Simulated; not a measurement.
# TlRb2P6Bi, PBE: a self-consistent calculation at fixed positions

Program: an electronic-structure code (development build), plane waves with its own PAW datasets. The cell is a known structure type with other elements put in, then strained and with its atoms displaced. It was generated, and needn't be a real material.

## Input

Lengths are in Å, energies in eV and positions fractional. Keys for the starting density, mixing and convergence are left out.

```yaml
crystal:
  lattice:
    - [0.123683, 5.383071, 5.508181]
    - [5.383586, 0.23541, 5.396454]
    - [5.412287, 5.300044, 0.206709]
  atoms:
    - { symbol: Tl, position: [0.502523, 0.474221, 0.523928] }
    - { symbol: Rb, position: [0.274127, 0.2196, 0.26228] }
    - { symbol: Rb, position: [0.716342, 0.753796, 0.774808] }
    - { symbol: P, position: [0.776969, 0.229348, 0.213701] }
    - { symbol: P, position: [0.25203, 0.765411, 0.205429] }
    - { symbol: P, position: [0.216262, 0.790945, 0.768461] }
    - { symbol: P, position: [0.753417, 0.260898, 0.764975] }
    - { symbol: P, position: [0.204758, 0.24804, 0.776426] }
    - { symbol: P, position: [0.78884, 0.750596, 0.24529] }
    - { symbol: Bi, position: [0.999638, 0.010542, 0.01386] }
kpoints:
  mp_grid: { grid: [3, 3, 3], shift: [0.0, 0.5, 0.0] }
magnetization:
  spin_polarized: false
scf:
  occupations: { method: fermi_dirac }
  lower_state_search: "off"
hamiltonian:
  pseudopotentials: { kind: paw }
  xc: pbe
basis:
  ecutwfc: 420
```

## Result

- Free energy: -34899.0603 eV per cell, -3489.9060 eV per atom (its zero depends on the PAW datasets)
- Energy extrapolated to zero smearing: -34898.8605 eV per cell
- Valence electrons: 76
- k-points at the start of the run: 14
- Spin: not polarised

Electrons near each atom are the smooth valence density's integral over a sphere (radii in Å: Tl 1.40, Rb 1.40, P 1.39, Bi 1.40). The spheres may overlap, only waves up to 11 Å⁻¹ are summed, and the values aren't ionic charges.

| Atom | Electrons |
|---|---|
| Tl 1 | 11.25 |
| Rb 2 | 7.45 |
| Rb 3 | 7.46 |
| P 4 | 4.44 |
| P 5 | 4.30 |
| P 6 | 4.14 |
| P 7 | 4.18 |
| P 8 | 4.29 |
| P 9 | 4.11 |
| Bi 10 | 13.48 |

Long-wave Fourier components of the smooth valence density, as its integral over the cell times exp(-iG·r), in electrons:

| h k l | d, Å | Re | Im |
|---|---|---|---|
| 1 1 1 | 6.340 | 6.19 | -1.93 |
| 1 0 0 | 6.147 | 2.61 | 0.20 |
| 0 0 1 | 6.019 | 5.81 | 0.61 |
| 0 1 0 | 5.973 | 4.85 | -2.54 |
| 1 1 0 | 5.341 | 16.1 | -2.01 |
| 0 1 1 | 5.334 | 16.2 | -1.58 |
| 1 0 1 | 5.215 | 15.7 | -1.86 |
| 2 1 1 | 3.848 | 24.0 | -0.92 |
| 1 2 1 | 3.806 | 23.5 | 0.08 |
| 1 1 2 | 3.782 | 23.7 | -6.23 |
| 1 0 -1 | 3.744 | 23.4 | 2.67 |
| 1 -1 0 | 3.678 | 22.6 | -1.99 |
| 0 1 -1 | 3.625 | 22.3 | 4.67 |
| 2 2 1 | 3.292 | -0.50 | -3.16 |

This state isn't known to be the ground state.
